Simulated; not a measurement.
# CeB6, PBE +U: a self-consistent calculation at fixed positions

Program: an electronic-structure code (development build), plane waves with its own PAW datasets. The cell matches entry 2102953 of the Crystallography Open Database, at 1.047 times its volume per atom.

## Input

Lengths are in Å, energies in eV and positions fractional. Keys for the starting density, mixing and convergence are left out.

```yaml
crystal:
  lattice:
    - [4.21024064, 0.0, 0.0]
    - [0.0, 4.21024064, 0.0]
    - [0.0, 0.0, 4.21024064]
  atoms:
    - { symbol: Ce, position: [0.5, 0.5, 0.5] }
    - { symbol: B, position: [0.0, 0.0, 0.3009] }
    - { symbol: B, position: [0.0, 0.0, 0.6991] }
    - { symbol: B, position: [0.3009, 0.0, 0.0] }
    - { symbol: B, position: [0.6991, 0.0, 0.0] }
    - { symbol: B, position: [0.0, 0.3009, 0.0] }
    - { symbol: B, position: [0.0, 0.6991, 0.0] }
kpoints:
  mp_grid: { grid: [4, 4, 4], shift: [0.0, 0.0, 0.0] }
magnetization:
  spin_polarized: true
scf:
  occupations: { method: fermi_dirac }
hamiltonian:
  pseudopotentials: { kind: paw }
  xc: pbe
  hubbard:
    projectors: all-electron-ortho-atomic
    sites: [{ species: Ce, l: f, u_eff: 4.43 }]
basis:
  ecutwfc: 420
```

## Result

- Free energy: -7513.8331 eV per cell, -1073.4047 eV per atom (its zero depends on the PAW datasets)
- Energy extrapolated to zero smearing: -7513.8076 eV per cell
- Valence electrons: 30
- k-points at the start of the run: 36 (the crystal's symmetry wasn't imposed)
- Spin: collinear
- Total spin moment of the cell: about 1.1 μB

Electrons near each atom are the smooth valence density's integral over a sphere (radii in Å: Ce 1.40, B 1.15). The spheres may overlap, only waves up to 11 Å⁻¹ are summed, and the values aren't ionic charges. The spin moments are the program's own, from other spheres that don't overlap.

| Atom | Electrons | Spin moment, μB |
|---|---|---|
| Ce 1 | 9.22 | 1.01 |
| B 2 | 3.47 | 0.00 |
| B 3 | 3.47 | 0.00 |
| B 4 | 3.47 | 0.00 |
| B 5 | 3.47 | 0.00 |
| B 6 | 3.47 | 0.00 |
| B 7 | 3.47 | 0.00 |

Eigenvalues of the Hubbard occupation matrices (spin up; spin down):

- Ce 1 4f: 0.01 0.01 0.01 0.01 0.01 0.02 0.99; 0.01 0.01 0.01 0.01 0.01 0.01 0.02

Long-wave Fourier components of the smooth valence density, as its integral over the cell times exp(-iG·r), in electrons:

| h k l | d, Å | Re | Im |
|---|---|---|---|
| 0 0 1 | 4.210 | -0.10 | 0.00 |
| 0 1 0 | 4.210 | -0.10 | 0.00 |
| 1 0 0 | 4.210 | -0.10 | 0.00 |
| 0 1 1 | 2.977 | 5.48 | 0.00 |
| 0 1 -1 | 2.977 | 5.48 | 0.00 |
| 1 0 1 | 2.977 | 5.48 | 0.00 |
| 1 0 -1 | 2.977 | 5.48 | 0.00 |
| 1 1 0 | 2.977 | 5.48 | 0.00 |
| 1 -1 0 | 2.977 | 5.48 | 0.00 |
| 1 1 1 | 2.431 | -4.86 | 0.00 |
| 1 1 -1 | 2.431 | -4.84 | 0.00 |
| 1 -1 1 | 2.431 | -4.84 | 0.00 |
| 1 -1 -1 | 2.431 | -4.84 | 0.00 |
| 0 0 2 | 2.105 | 3.49 | 0.00 |

This state isn't known to be the ground state. An open f shell has many self-consistent states, and a run often ends in a higher one.
